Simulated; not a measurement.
# Ba2Mn2P2O2, BLYP: a self-consistent calculation at fixed positions

Program: an electronic-structure code (development build), plane waves with its own PAW datasets. The cell is a known structure type with other elements put in, at an estimated volume. It was generated, and needn't be a real material.

## Input

Lengths are in Å, energies in eV and positions fractional. Keys for the starting density, mixing and convergence are left out.

```yaml
crystal:
  lattice:
    - [4.10986278, 0.0, 0.0]
    - [0.0, 4.10986278, 0.0]
    - [0.0, 0.0, 9.35167457]
  atoms:
    - { symbol: Ba, position: [0.25, 0.25, 0.33177] }
    - { symbol: Ba, position: [0.75, 0.75, 0.66823] }
    - { symbol: Mn, position: [0.25, 0.75, 0.0] }
    - { symbol: Mn, position: [0.75, 0.25, 0.0] }
    - { symbol: P, position: [0.75, 0.75, 0.1491] }
    - { symbol: P, position: [0.25, 0.25, 0.8509] }
    - { symbol: O, position: [0.25, 0.75, 0.5] }
    - { symbol: O, position: [0.75, 0.25, 0.5] }
kpoints:
  mp_grid: { grid: [5, 5, 2], shift: [0.5, 0.5, 0.5] }
magnetization:
  spin_polarized: false
scf:
  occupations: { method: fermi_dirac }
  lower_state_search: "off"
hamiltonian:
  pseudopotentials: { kind: paw }
  xc: blyp
basis:
  ecutwfc: 420
```

## Result

- Free energy: -22409.8945 eV per cell, -2801.2368 eV per atom (its zero depends on the PAW datasets)
- Energy extrapolated to zero smearing: -22409.6444 eV per cell
- Valence electrons: 72
- k-points at the start of the run: 6
- Spin: not polarised

Electrons near each atom are the smooth valence density's integral over a sphere (radii in Å: Ba 1.40, Mn 1.40, P 1.39, O 0.95). The spheres may overlap, only waves up to 11 Å⁻¹ are summed, and the values aren't ionic charges.

| Atom | Electrons |
|---|---|
| Ba 1 | 7.45 |
| Ba 2 | 7.45 |
| Mn 3 | 14.41 |
| Mn 4 | 14.41 |
| P 5 | 4.53 |
| P 6 | 4.53 |
| O 7 | 5.51 |
| O 8 | 5.51 |

Long-wave Fourier components of the smooth valence density, as its integral over the cell times exp(-iG·r), in electrons:

| h k l | d, Å | Re | Im |
|---|---|---|---|
| 0 0 1 | 9.352 | 13.5 | 0.00 |
| 0 0 2 | 4.676 | 28.1 | 0.00 |
| 0 1 1 | 3.763 | -4.31 | 0.00 |
| 0 1 -1 | 3.763 | 4.31 | 0.00 |
| 1 0 1 | 3.763 | -4.31 | 0.00 |
| 1 0 -1 | 3.763 | 4.31 | 0.00 |
| 0 0 3 | 3.117 | 15.7 | 0.00 |
| 0 1 2 | 3.087 | 9.87 | 0.00 |
| 0 1 -2 | 3.087 | -9.87 | 0.00 |
| 1 0 2 | 3.087 | 9.87 | 0.00 |
| 1 0 -2 | 3.087 | -9.87 | 0.00 |
| 1 1 0 | 2.906 | 19.3 | 0.00 |
| 1 -1 0 | 2.906 | -19.3 | 0.00 |
| 1 1 1 | 2.775 | 12.3 | 0.00 |

This state isn't known to be the ground state.
